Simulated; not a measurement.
# CuF, a composed functional: a self-consistent calculation at fixed positions

Program: an electronic-structure code (development build), plane waves with its own PAW datasets. The cell matches entry 9008843 of the Crystallography Open Database, at 0.974 times its volume per atom.

## Input

Lengths are in Å, energies in eV and positions fractional. Keys for the starting density, mixing and convergence are left out.

```yaml
crystal:
  lattice:
    - [0.0, 2.10902805, 2.10902805]
    - [2.10902805, 0.0, 2.10902805]
    - [2.10902805, 2.10902805, 0.0]
  atoms:
    - { symbol: Cu, position: [0.0, 0.0, 0.0] }
    - { symbol: F, position: [0.25, 0.25, 0.25] }
kpoints:
  mp_grid: { grid: [7, 7, 7], shift: [0.0, 0.0, 0.0] }
magnetization:
  spin_polarized: false
scf:
  occupations: { method: fermi_dirac }
  lower_state_search: "off"
hamiltonian:
  pseudopotentials: { kind: paw }
  xc: { exchange: rpbe, correlation: lda }
basis:
  ecutwfc: 420
```

## Result

- Free energy: -7478.8249 eV per cell, -3739.4125 eV per atom (its zero depends on the PAW datasets)
- Energy extrapolated to zero smearing: -7478.8117 eV per cell
- Valence electrons: 26
- k-points at the start of the run: 20
- Spin: not polarised

Electrons near each atom are the smooth valence density's integral over a sphere (radii in Å: Cu 1.40, F 0.96). The spheres may overlap, only waves up to 11 Å⁻¹ are summed, and the values aren't ionic charges.

| Atom | Electrons |
|---|---|
| Cu 1 | 19.96 |
| F 2 | 6.93 |

Long-wave Fourier components of the smooth valence density, as its integral over the cell times exp(-iG·r), in electrons:

| h k l | d, Å | Re | Im |
|---|---|---|---|
| 0 0 1 | 2.435 | 13.2 | -4.76 |
| 0 1 0 | 2.435 | 13.2 | -4.76 |
| 1 0 0 | 2.435 | 13.2 | -4.76 |
| 1 1 1 | 2.435 | 13.2 | 4.76 |
| 0 1 1 | 2.109 | 7.76 | 0.00 |
| 1 0 1 | 2.109 | 7.76 | 0.00 |
| 1 1 0 | 2.109 | 7.76 | 0.00 |
| 1 2 1 | 1.491 | 11.4 | 0.00 |
| 2 1 1 | 1.491 | 11.4 | 0.00 |
| 0 1 -1 | 1.491 | 11.4 | 0.00 |
| 1 0 -1 | 1.491 | 11.4 | 0.00 |
| 1 1 2 | 1.491 | 11.4 | 0.00 |
| 1 -1 0 | 1.491 | 11.4 | 0.00 |
| 0 1 2 | 1.272 | 6.96 | 1.97 |

This state isn't known to be the ground state.
